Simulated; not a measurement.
# Hf4Ga8Zn2, PBE: a self-consistent calculation at fixed positions

Program: an electronic-structure code (development build), plane waves with its own PAW datasets. The cell is a known structure type with other elements put in, then strained and with its atoms displaced. It was generated, and needn't be a real material.

## Input

Lengths are in Å, energies in eV and positions fractional. Keys for the starting density, mixing and convergence are left out.

```yaml
crystal:
  lattice:
    - [0.077389, 5.058891, 5.045569]
    - [5.24655, -0.084725, 5.207682]
    - [5.191583, 5.166037, -0.029757]
  atoms:
    - { symbol: Hf, position: [0.626203, 0.623125, 0.630314] }
    - { symbol: Hf, position: [0.12189, 0.620402, 0.623352] }
    - { symbol: Hf, position: [0.623778, 0.61786, 0.125116] }
    - { symbol: Hf, position: [0.628122, 0.129623, 0.618216] }
    - { symbol: Ga, position: [0.377644, 0.377638, 0.386355] }
    - { symbol: Ga, position: [0.389791, 0.869042, 0.866676] }
    - { symbol: Ga, position: [0.378798, 0.378302, 0.853766] }
    - { symbol: Ga, position: [0.874904, 0.391997, 0.862747] }
    - { symbol: Ga, position: [0.859017, 0.388662, 0.37561] }
    - { symbol: Ga, position: [0.867988, 0.871165, 0.872064] }
    - { symbol: Ga, position: [0.383474, 0.85921, 0.375973] }
    - { symbol: Ga, position: [0.86922, 0.867387, 0.390784] }
    - { symbol: Zn, position: [0.995779, 0.00233, 0.003642] }
    - { symbol: Zn, position: [0.248085, 0.249811, 0.252215] }
kpoints:
  mp_grid: { grid: [3, 3, 3], shift: [0.0, 0.0, 0.0] }
magnetization:
  spin_polarized: false
scf:
  occupations: { method: fermi_dirac }
  lower_state_search: "off"
hamiltonian:
  pseudopotentials: { kind: paw }
  xc: pbe
basis:
  ecutwfc: 420
```

## Result

- Free energy: -99777.0135 eV per cell, -7126.9295 eV per atom (its zero depends on the PAW datasets)
- Energy extrapolated to zero smearing: -99776.7874 eV per cell
- Valence electrons: 232
- k-points at the start of the run: 14
- Spin: not polarised

Electrons near each atom are the smooth valence density's integral over a sphere (radii in Å: Hf 1.40, Ga 1.40, Zn 1.40). The spheres may overlap, only waves up to 11 Å⁻¹ are summed, and the values aren't ionic charges.

| Atom | Electrons |
|---|---|
| Hf 1 | 24.43 |
| Hf 2 | 24.42 |
| Hf 3 | 24.40 |
| Hf 4 | 24.39 |
| Ga 5 | 12.42 |
| Ga 6 | 12.36 |
| Ga 7 | 12.34 |
| Ga 8 | 12.40 |
| Ga 9 | 12.40 |
| Ga 10 | 12.29 |
| Ga 11 | 12.25 |
| Ga 12 | 12.37 |
| Zn 13 | 11.56 |
| Zn 14 | 11.54 |

Long-wave Fourier components of the smooth valence density, as its integral over the cell times exp(-iG·r), in electrons:

| h k l | d, Å | Re | Im |
|---|---|---|---|
| 0 1 0 | 6.073 | -27.5 | 23.6 |
| 0 0 1 | 5.987 | -26.3 | 25.1 |
| 1 1 1 | 5.941 | -22.7 | -27.3 |
| 1 0 0 | 5.823 | -24.1 | 25.7 |
| 0 1 1 | 5.179 | 1.01 | -0.26 |
| 1 0 1 | 5.152 | 0.01 | 0.09 |
| 1 1 0 | 5.138 | -0.70 | -0.02 |
| 0 1 -1 | 3.708 | 19.1 | 2.49 |
| 1 2 1 | 3.695 | 18.7 | 5.13 |
| 1 1 2 | 3.662 | 19.0 | 2.88 |
| 1 -1 0 | 3.643 | 18.9 | -0.69 |
| 1 0 -1 | 3.601 | 18.6 | -0.16 |
| 2 1 1 | 3.572 | 18.5 | 0.30 |
| 1 2 0 | 3.154 | 34.9 | 33.6 |

This state isn't known to be the ground state.
